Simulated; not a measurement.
# SnF2N2H4, a composed functional: a self-consistent calculation at fixed positions

Program: an electronic-structure code (development build), plane waves with its own PAW datasets. The cell is strained, with displaced atoms. It was generated, and needn't be a real material.

## Input

Lengths are in Å, energies in eV and positions fractional. Keys for the starting density, mixing and convergence are left out.

```yaml
crystal:
  lattice:
    - [-0.034665, 3.162695, 0.024214]
    - [5.184819, -1.638397, 0.042144]
    - [1.270202, -0.050734, -4.653004]
  atoms:
    - { symbol: Sn, position: [0.030178, 0.009531, 0.999782] }
    - { symbol: F, position: [0.85477, 0.745918, 0.76636] }
    - { symbol: F, position: [0.115361, 0.255844, 0.248331] }
    - { symbol: "N", position: [0.604208, 0.193344, 0.767782] }
    - { symbol: "N", position: [0.327765, 0.768711, 0.230221] }
    - { symbol: H, position: [0.615714, 0.222505, 0.579201] }
    - { symbol: H, position: [0.404507, 0.79073, 0.411457] }
    - { symbol: H, position: [0.728306, 0.414349, 0.772182] }
    - { symbol: H, position: [0.273061, 0.600055, 0.228035] }
kpoints:
  mp_grid: { grid: [6, 4, 4], shift: [0.5, 0.0, 0.0] }
magnetization:
  spin_polarized: false
scf:
  occupations: { method: fermi_dirac }
  lower_state_search: "off"
hamiltonian:
  pseudopotentials: { kind: paw }
  xc: { exchange: rpw86, correlation: lyp }
basis:
  ecutwfc: 420
```

## Result

- Free energy: -8544.5561 eV per cell, -949.3951 eV per atom (its zero depends on the PAW datasets)
- Energy extrapolated to zero smearing: -8544.5561 eV per cell
- Valence electrons: 42
- k-points at the start of the run: 48
- Spin: not polarised

Electrons near each atom are the smooth valence density's integral over a sphere (radii in Å: Sn 1.40, F 0.96, N 1.02, H 0.66). The spheres may overlap, only waves up to 11 Å⁻¹ are summed, and the values aren't ionic charges.

| Atom | Electrons |
|---|---|
| Sn 1 | 13.05 |
| F 2 | 6.75 |
| F 3 | 6.75 |
| N 4 | 5.53 |
| N 5 | 5.68 |
| H 6 | 1.26 |
| H 7 | 1.15 |
| H 8 | 0.76 |
| H 9 | 1.27 |

Long-wave Fourier components of the smooth valence density, as its integral over the cell times exp(-iG·r), in electrons:

| h k l | d, Å | Re | Im |
|---|---|---|---|
| 0 1 0 | 4.999 | 11.6 | -0.27 |
| 0 0 1 | 4.666 | 11.3 | -0.08 |
| 0 1 1 | 3.945 | 6.64 | 1.09 |
| 0 1 -1 | 3.048 | 10.9 | -0.74 |
| 1 -1 0 | 3.030 | 8.16 | -0.84 |
| 1 0 0 | 3.000 | 9.91 | -1.74 |
| 1 -1 -1 | 2.655 | -3.64 | -2.30 |
| 1 0 1 | 2.596 | -5.70 | -2.79 |
| 0 2 0 | 2.499 | -8.79 | -1.94 |
| 0 2 1 | 2.480 | 9.13 | -0.25 |
| 1 0 -1 | 2.456 | 19.7 | 0.51 |
| 1 -1 1 | 2.441 | 17.5 | -0.17 |
| 0 1 2 | 2.354 | 5.92 | -0.38 |
| 0 0 2 | 2.333 | -8.62 | 0.82 |

This state isn't known to be the ground state.
